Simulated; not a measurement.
# HCa, PBE: a self-consistent calculation at fixed positions

Program: an electronic-structure code (development build), plane waves with its own PAW datasets. The cell is a known structure type with other elements put in, at an estimated volume. It was generated, and needn't be a real material.

## Input

Lengths are in Å, energies in eV and positions fractional. Keys for the starting density, mixing and convergence are left out.

```yaml
crystal:
  lattice:
    - [-2.555042, 2.71759, 0.0]
    - [2.555042, 0.0, 2.900456]
    - [2.555042, 2.71759, 0.0]
  atoms:
    - { symbol: H, position: [0.0, 0.0, 0.0] }
    - { symbol: Ca, position: [0.5, 0.0, 0.5] }
kpoints:
  mp_grid: { grid: [6, 6, 6], shift: [0.0, 0.5, 0.0] }
magnetization:
  spin_polarized: false
scf:
  occupations: { method: gaussian, width: 0.0381 }
  lower_state_search: "off"
hamiltonian:
  pseudopotentials: { kind: paw }
  xc: pbe
basis:
  ecutwfc: 420
```

## Result

- Free energy: -1832.9836 eV per cell, -916.4918 eV per atom (its zero depends on the PAW datasets)
- Energy extrapolated to zero smearing: -1832.9816 eV per cell
- Valence electrons: 11
- k-points at the start of the run: 42
- Spin: not polarised

Electrons near each atom are the smooth valence density's integral over a sphere (radii in Å: H 0.66, Ca 1.40). The spheres may overlap, only waves up to 11 Å⁻¹ are summed, and the values aren't ionic charges.

| Atom | Electrons |
|---|---|
| H 1 | 0.58 |
| Ca 2 | 8.39 |

Long-wave Fourier components of the smooth valence density, as its integral over the cell times exp(-iG·r), in electrons:

| h k l | d, Å | Re | Im |
|---|---|---|---|
| 0 0 1 | 3.133 | -5.02 | 0.00 |
| 0 1 1 | 3.133 | -5.02 | 0.00 |
| 1 0 0 | 3.133 | -5.02 | 0.00 |
| 1 -1 0 | 3.133 | -5.02 | 0.00 |
| 0 1 0 | 2.901 | 6.12 | 0.00 |
| 1 0 1 | 2.718 | 5.81 | 0.00 |
| 1 -1 -1 | 2.555 | 5.50 | 0.00 |
| 1 -1 1 | 1.983 | 3.99 | 0.00 |
| 1 1 1 | 1.983 | 3.99 | 0.00 |
| 1 0 -1 | 1.917 | 3.77 | 0.00 |
| 1 -2 -1 | 1.917 | 3.77 | 0.00 |
| 0 1 2 | 1.861 | 3.56 | 0.00 |
| 2 -1 0 | 1.861 | 3.56 | 0.00 |
| 0 1 -1 | 1.716 | -2.46 | 0.00 |

This state isn't known to be the ground state.
